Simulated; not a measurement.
# Au2I6Cs2, a composed functional: a self-consistent calculation at fixed positions

Program: an electronic-structure code (development build), plane waves with its own PAW datasets. The cell is a slab in vacuum. It was generated, and needn't be a real material.

## Input

Lengths are in Å, energies in eV and positions fractional. Keys for the starting density, mixing and convergence are left out.

```yaml
crystal:
  lattice:
    - [8.194721, 0.0, 0.0]
    - [-3.977758, -7.099467, 0.0]
    - [0.0, 0.0, 22.28541814]
  atoms:
    - { symbol: Au, position: [0.164675, 0.901664, 0.46226756] }
    - { symbol: Au, position: [0.798031, 0.155857, 0.61858468] }
    - { symbol: I, position: [0.409169, 0.000927, 0.54702048] }
    - { symbol: I, position: [0.292459, 0.754222, 0.41539252] }
    - { symbol: I, position: [0.821905, 0.750554, 0.38748448] }
    - { symbol: I, position: [0.986185, 0.964493, 0.53579434] }
    - { symbol: I, position: [0.356404, 0.19177, 0.38141533] }
    - { symbol: I, position: [0.931618, 0.454021, 0.54688369] }
    - { symbol: Cs, position: [0.46892, 0.509317, 0.55389237] }
    - { symbol: Cs, position: [0.822592, 0.257508, 0.38283794] }
kpoints:
  mp_grid: { grid: [3, 3, 1], shift: [0.0, 0.5, 0.0] }
magnetization:
  spin_polarized: false
scf:
  occupations: { method: methfessel_paxton, width: 0.1394 }
  lower_state_search: "off"
hamiltonian:
  pseudopotentials: { kind: paw }
  xc: { exchange: { b88: 0.78, rpw86: 0.22 }, correlation: vwn5 }
efield:
  axis: 3
  dipole_correction: true
  amplitude: -0.283
basis:
  ecutwfc: 420
```

## Result

- Free energy: -83735.9648 eV per cell, -8373.5965 eV per atom (its zero depends on the PAW datasets)
- Energy extrapolated to zero smearing: -83735.9631 eV per cell
- Valence electrons: 158
- k-points at the start of the run: 5
- Spin: not polarised

Electrons near each atom are the smooth valence density's integral over a sphere (radii in Å: Au 1.40, I 1.40, Cs 1.40). The spheres may overlap, only waves up to 11 Å⁻¹ are summed, and the values aren't ionic charges.

| Atom | Electrons |
|---|---|
| Au 1 | 18.42 |
| Au 2 | 17.68 |
| I 3 | 15.16 |
| I 4 | 15.49 |
| I 5 | 15.08 |
| I 6 | 15.29 |
| I 7 | 15.13 |
| I 8 | 15.10 |
| Cs 9 | 6.67 |
| Cs 10 | 6.68 |

Long-wave Fourier components of the smooth valence density, as the integral over the cell of the density times exp(-iG·r), in electrons:

| h k l | d, Å | Re | Im |
|---|---|---|---|
| 0 0 1 | 22.285 | -135 | -11.9 |
| 0 0 2 | 11.143 | 78.3 | 14.4 |
| 0 0 3 | 7.428 | -15.5 | -4.48 |
| 1 0 0 | 7.149 | 19.7 | -6.88 |
| 0 1 0 | 7.099 | 37.9 | 4.26 |
| 1 -1 0 | 7.045 | -17.9 | -28.0 |
| 1 0 1 | 6.807 | -34.8 | 15.3 |
| 1 0 -1 | 6.807 | -2.20 | 5.30 |
| 0 1 1 | 6.764 | -17.4 | -6.86 |
| 0 1 -1 | 6.764 | -48.9 | -8.36 |
| 1 -1 1 | 6.718 | -3.49 | 14.4 |
| 1 -1 -1 | 6.718 | 35.6 | 38.5 |
| 1 0 2 | 6.017 | 41.7 | -25.2 |
| 1 0 -2 | 6.017 | -10.4 | -10.3 |

This state isn't known to be the ground state.
